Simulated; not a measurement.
# CRh2B2Ce, PBE: a self-consistent calculation at fixed positions

Program: an electronic-structure code (development build), plane waves with its own PAW datasets. The cell matches entry 1531790 of the Crystallography Open Database, at 0.994 times its volume per atom.

## Input

Lengths are in Å, energies in eV and positions fractional. Keys for the starting density, mixing and convergence are left out.

```yaml
crystal:
  lattice:
    - [-1.91792777, 1.91792777, 5.07854099]
    - [1.91792777, -1.91792777, 5.07854099]
    - [1.91792777, 1.91792777, -5.07854099]
  atoms:
    - { symbol: C, position: [0.0, 0.0, 0.0] }
    - { symbol: Rh, position: [0.75, 0.25, 0.5], spin: 3.0 }
    - { symbol: Rh, position: [0.25, 0.75, 0.5], spin: -3.0 }
    - { symbol: B, position: [0.14772, 0.14772, 0.0] }
    - { symbol: B, position: [0.85228, 0.85228, 0.0] }
    - { symbol: Ce, position: [0.5, 0.5, 0.0], spin: 0.73 }
kpoints:
  mp_grid: { grid: [5, 5, 7], shift: [0.0, 0.0, 0.5] }
magnetization:
  spin_polarized: true
scf:
  occupations: { method: methfessel_paxton, width: 0.016 }
  lower_state_search: "off"
hamiltonian:
  pseudopotentials: { kind: paw }
  xc: pbe
basis:
  ecutwfc: 420
```

## Result

- Free energy: -19947.8459 eV per cell, -3324.6410 eV per atom (its zero depends on the PAW datasets)
- Valence electrons: 56
- Spin: collinear
- Total spin moment of the cell: about 0.2 μB

Electrons near each atom are the smooth valence density's integral over a sphere (radii in Å: C 1.06, Rh 1.40, B 1.15, Ce 1.40). The spheres may overlap, only waves up to 11 Å⁻¹ are summed, and the values aren't ionic charges. The spin moments are the program's own, from other spheres that don't overlap.

| Atom | Electrons | Spin moment, μB |
|---|---|---|
| C 1 | 4.17 | -0.01 |
| Rh 2 | 16.69 | -0.01 |
| Rh 3 | 16.69 | -0.01 |
| B 4 | 3.46 | 0.00 |
| B 5 | 3.46 | 0.00 |
| Ce 6 | 9.34 | 0.15 |

Long-wave Fourier components of the smooth valence density, as its integral over the cell times exp(-iG·r), in electrons:

| h k l | d, Å | Re | Im |
|---|---|---|---|
| 1 1 -1 | 5.079 | -18.3 | 0.00 |
| 1 0 -1 | 3.588 | -1.02 | 0.00 |
| 0 1 0 | 3.588 | -1.02 | 0.00 |
| 0 1 -1 | 3.588 | -1.02 | 0.00 |
| 1 0 0 | 3.588 | -1.02 | 0.00 |
| 0 0 1 | 2.712 | -11.3 | 0.00 |
| 1 -1 0 | 2.712 | -11.3 | 0.00 |
| 2 2 -2 | 2.539 | 21.7 | 0.00 |
| 1 2 -2 | 2.538 | -3.13 | 0.00 |
| 1 2 -1 | 2.538 | -3.13 | 0.00 |
| 2 1 -2 | 2.538 | -3.13 | 0.00 |
| 2 1 -1 | 2.538 | -3.13 | 0.00 |
| 1 1 -2 | 2.393 | 21.1 | 0.00 |
| 2 0 -1 | 2.393 | 21.1 | 0.00 |

This state isn't known to be the ground state. An open f shell has many self-consistent states, and a run often ends in a higher one.
